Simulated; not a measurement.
# Sb2Cd2Br2S4, r2SCAN: a self-consistent calculation at fixed positions

Program: an electronic-structure code (development build), plane waves with its own PAW datasets. The cell matches entry 4001492 of the Crystallography Open Database, at 0.988 times its volume per atom.

## Input

Lengths are in Å, energies in eV and positions fractional. Keys for the starting density, mixing and convergence are left out.

```yaml
crystal:
  lattice:
    - [0.0, 3.915665, 0.0]
    - [6.443765, -1.957833, 0.0]
    - [0.18642, 0.0, -9.62151]
  atoms:
    - { symbol: Sb, position: [0.28673, 0.57346, 0.31185] }
    - { symbol: Sb, position: [0.71327, 0.42654, 0.68815] }
    - { symbol: Cd, position: [0.0, 0.0, 0.0] }
    - { symbol: Cd, position: [0.0, 0.0, 0.5] }
    - { symbol: Br, position: [0.36487, 0.72974, 0.92411] }
    - { symbol: Br, position: [0.63513, 0.27026, 0.07589] }
    - { symbol: S, position: [0.35424, 0.70848, 0.54971] }
    - { symbol: S, position: [0.64576, 0.29152, 0.45029] }
    - { symbol: S, position: [0.91539, 0.83078, 0.25877] }
    - { symbol: S, position: [0.08461, 0.16922, 0.74123] }
kpoints:
  mp_grid: { grid: [5, 3, 2], shift: [0.0, 0.0, 0.5] }
magnetization:
  spin_polarized: false
scf:
  occupations: { method: fermi_dirac }
  lower_state_search: "off"
hamiltonian:
  pseudopotentials: { kind: paw }
  xc: r2scan
basis:
  ecutwfc: 500
```

## Result

- Free energy: -38749.9514 eV per cell, -3874.9951 eV per atom (its zero depends on the PAW datasets)
- Energy extrapolated to zero smearing: -38749.9514 eV per cell
- Valence electrons: 108
- k-points at the start of the run: 15
- Spin: not polarised

Electrons near each atom are the smooth valence density's integral over a sphere (radii in Å: Sb 1.40, Cd 1.40, Br 1.40, S 1.32). The spheres may overlap, only waves up to 11 Å⁻¹ are summed, and the values aren't ionic charges.

| Atom | Electrons |
|---|---|
| Sb 1 | 12.92 |
| Sb 2 | 12.92 |
| Cd 3 | 18.62 |
| Cd 4 | 18.66 |
| Br 5 | 6.12 |
| Br 6 | 6.12 |
| S 7 | 5.36 |
| S 8 | 5.36 |
| S 9 | 5.35 |
| S 10 | 5.35 |

Long-wave Fourier components of the smooth valence density, as its integral over the cell times exp(-iG·r), in electrons:

| h k l | d, Å | Re | Im |
|---|---|---|---|
| 0 0 1 | 9.621 | -10.3 | 0.00 |
| 0 1 0 | 6.443 | 13.7 | 0.00 |
| 0 1 1 | 5.402 | 19.5 | 0.00 |
| 0 1 -1 | 5.306 | -1.39 | 0.00 |
| 0 0 2 | 4.811 | 21.1 | 0.00 |
| 0 1 2 | 3.891 | 28.7 | 0.00 |
| 0 1 -2 | 3.819 | 48.0 | 0.00 |
| 1 0 0 | 3.747 | 22.2 | 0.00 |
| 1 -1 0 | 3.747 | 22.2 | 0.00 |
| 1 0 1 | 3.498 | -9.41 | 0.00 |
| 1 -1 -1 | 3.498 | -9.41 | 0.00 |
| 1 -1 1 | 3.485 | 11.1 | 0.00 |
| 1 0 -1 | 3.485 | 11.1 | 0.00 |
| 0 2 0 | 3.221 | 24.8 | 0.00 |

This state isn't known to be the ground state.
